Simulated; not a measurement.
# B2Se3Lu, revPBE0: a self-consistent calculation at fixed positions

Program: an electronic-structure code (development build), plane waves with its own PAW datasets. The cell is a known structure type with other elements put in, then strained and with its atoms displaced. It was generated, and needn't be a real material.

## Input

Lengths are in Å, energies in eV and positions fractional. Keys for the starting density, mixing and convergence are left out.

```yaml
crystal:
  lattice:
    - [6.057722, -0.061468, -0.000249]
    - [-3.082094, 5.236392, -0.070197]
    - [-0.00014, -0.045609, 3.355081]
  atoms:
    - { symbol: B, position: [0.321564, 0.664016, 0.972493] }
    - { symbol: B, position: [0.65632, 0.333996, 0.001905] }
    - { symbol: Se, position: [0.497842, 0.989765, 0.491359] }
    - { symbol: Se, position: [0.473221, 0.501493, 0.502239] }
    - { symbol: Se, position: [0.995234, 0.497783, 0.482545] }
    - { symbol: Lu, position: [0.997152, 0.974566, 0.985794] }
kpoints:
  mp_grid: { grid: [2, 2, 4], shift: [0, 0, 0] }
magnetization:
  spin_polarized: false
scf:
  occupations: { method: fermi_dirac }
hamiltonian:
  pseudopotentials: { kind: paw }
  xc: revpbe0
basis:
  ecutwfc: 420
```

## Result

The hybrid ran on the mesh above. Its free energy and density were then corrected to a 4×4×5 mesh, by adding the change that a revPBE run showed between the two meshes.

- Free energy: -31466.0747 eV per cell, -5244.3458 eV per atom (its zero depends on the PAW datasets)
- Valence electrons: 79
- k-points at the start of the run: 12
- Spin: not polarised

Electrons near each atom are the smooth valence density's integral over a sphere (radii in Å: B 1.15, Se 1.40, Lu 1.40). The spheres may overlap, only waves up to 11 Å⁻¹ are summed, and the values aren't ionic charges.

| Atom | Electrons |
|---|---|
| B 1 | 2.52 |
| B 2 | 2.35 |
| Se 3 | 15.02 |
| Se 4 | 15.03 |
| Se 5 | 15.05 |
| Lu 6 | 22.54 |

Long-wave Fourier components of the smooth valence density, as its integral over the cell times exp(-iG·r), in electrons:

| h k l | d, Å | Re | Im |
|---|---|---|---|
| 1 -1 0 | 5.282 | 4.89 | -0.30 |
| 0 1 0 | 5.203 | 4.93 | 4.22 |
| 1 0 0 | 5.189 | 5.47 | -1.85 |
| 0 0 1 | 3.354 | -13.8 | 0.12 |
| 1 -2 0 | 3.037 | 8.29 | -5.75 |
| 2 -1 0 | 3.028 | 9.29 | -6.42 |
| 1 1 0 | 2.984 | 8.30 | 3.61 |
| 0 1 -1 | 2.855 | 25.8 | 0.21 |
| 1 -1 1 | 2.849 | 25.6 | -1.41 |
| 1 0 -1 | 2.835 | 25.3 | 1.14 |
| 1 -1 -1 | 2.814 | 25.4 | -7.77 |
| 1 0 1 | 2.799 | 25.5 | 2.41 |
| 0 1 1 | 2.785 | 24.7 | 3.71 |
| 2 -2 0 | 2.641 | 43.3 | -1.86 |

This state isn't known to be the ground state.
